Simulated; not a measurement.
# Si6V3, a composed functional: a self-consistent calculation at fixed positions

Program: an electronic-structure code (development build), plane waves with its own PAW datasets. The cell is a slab in vacuum. It was generated, and needn't be a real material.

## Input

Lengths are in Å, energies in eV and positions fractional. Keys for the starting density, mixing and convergence are left out.

```yaml
crystal:
  lattice:
    - [4.661621, 0.0, 0.0]
    - [0.075746, -6.562662, 0.0]
    - [0.0, 0.0, 20.35074189]
  atoms:
    - { symbol: Si, position: [0.874954, 0.01777, 0.53239044] }
    - { symbol: Si, position: [0.582855, 0.62792, 0.48113707] }
    - { symbol: Si, position: [0.624438, 0.367037, 0.41767519] }
    - { symbol: Si, position: [0.429087, 0.995794, 0.58232481] }
    - { symbol: Si, position: [0.169112, 0.759125, 0.42505389] }
    - { symbol: Si, position: [0.106401, 0.340906, 0.48642437] }
    - { symbol: V, position: [0.380851, 0.018049, 0.47114473] }
    - { symbol: V, position: [0.10692, 0.719854, 0.5672858] }
    - { symbol: V, position: [0.662315, 0.365975, 0.57537925] }
kpoints:
  mp_grid: { grid: [4, 3, 1], shift: [0.5, 0.5, 0.0] }
magnetization:
  spin_polarized: false
scf:
  occupations: { method: fermi_dirac }
  lower_state_search: "off"
hamiltonian:
  pseudopotentials: { kind: paw }
  xc: { exchange: { slater: 0.54, rpbe: 0.46 }, correlation: pbe }
efield:
  axis: 3
  dipole_correction: true
  amplitude: 0.178
basis:
  ecutwfc: 420
```

## Result

- Free energy: -12299.9519 eV per cell, -1366.6613 eV per atom (its zero depends on the PAW datasets)
- Energy extrapolated to zero smearing: -12299.7589 eV per cell
- Valence electrons: 63
- k-points at the start of the run: 6
- Spin: not polarised

Electrons near each atom are the smooth valence density's integral over a sphere (radii in Å: Si 1.40, V 1.40). The spheres may overlap, only waves up to 11 Å⁻¹ are summed, and the values aren't ionic charges.

| Atom | Electrons |
|---|---|
| Si 1 | 3.58 |
| Si 2 | 3.51 |
| Si 3 | 3.20 |
| Si 4 | 3.50 |
| Si 5 | 3.27 |
| Si 6 | 3.19 |
| V 7 | 12.52 |
| V 8 | 12.00 |
| V 9 | 11.80 |

Long-wave Fourier components of the smooth valence density, as its integral over the cell times exp(-iG·r), in electrons:

| h k l | d, Å | Re | Im |
|---|---|---|---|
| 0 0 1 | 20.351 | -57.5 | 6.97 |
| 0 0 2 | 10.175 | 43.2 | -11.9 |
| 0 0 3 | 6.784 | -24.6 | 13.6 |
| 0 1 0 | 6.563 | 2.32 | 1.59 |
| 0 1 1 | 6.246 | -3.54 | -4.48 |
| 0 1 -1 | 6.246 | -2.21 | 1.48 |
| 0 1 2 | 5.515 | 5.73 | 7.02 |
| 0 1 -2 | 5.515 | 3.07 | -4.61 |
| 0 0 4 | 5.088 | 6.94 | -11.5 |
| 0 1 3 | 4.717 | -8.43 | -8.86 |
| 0 1 -3 | 4.717 | -4.45 | 7.46 |
| 1 0 0 | 4.661 | -6.20 | -4.94 |
| 1 0 1 | 4.544 | 3.24 | 6.91 |
| 1 0 -1 | 4.544 | 8.34 | 3.17 |

This state isn't known to be the ground state.
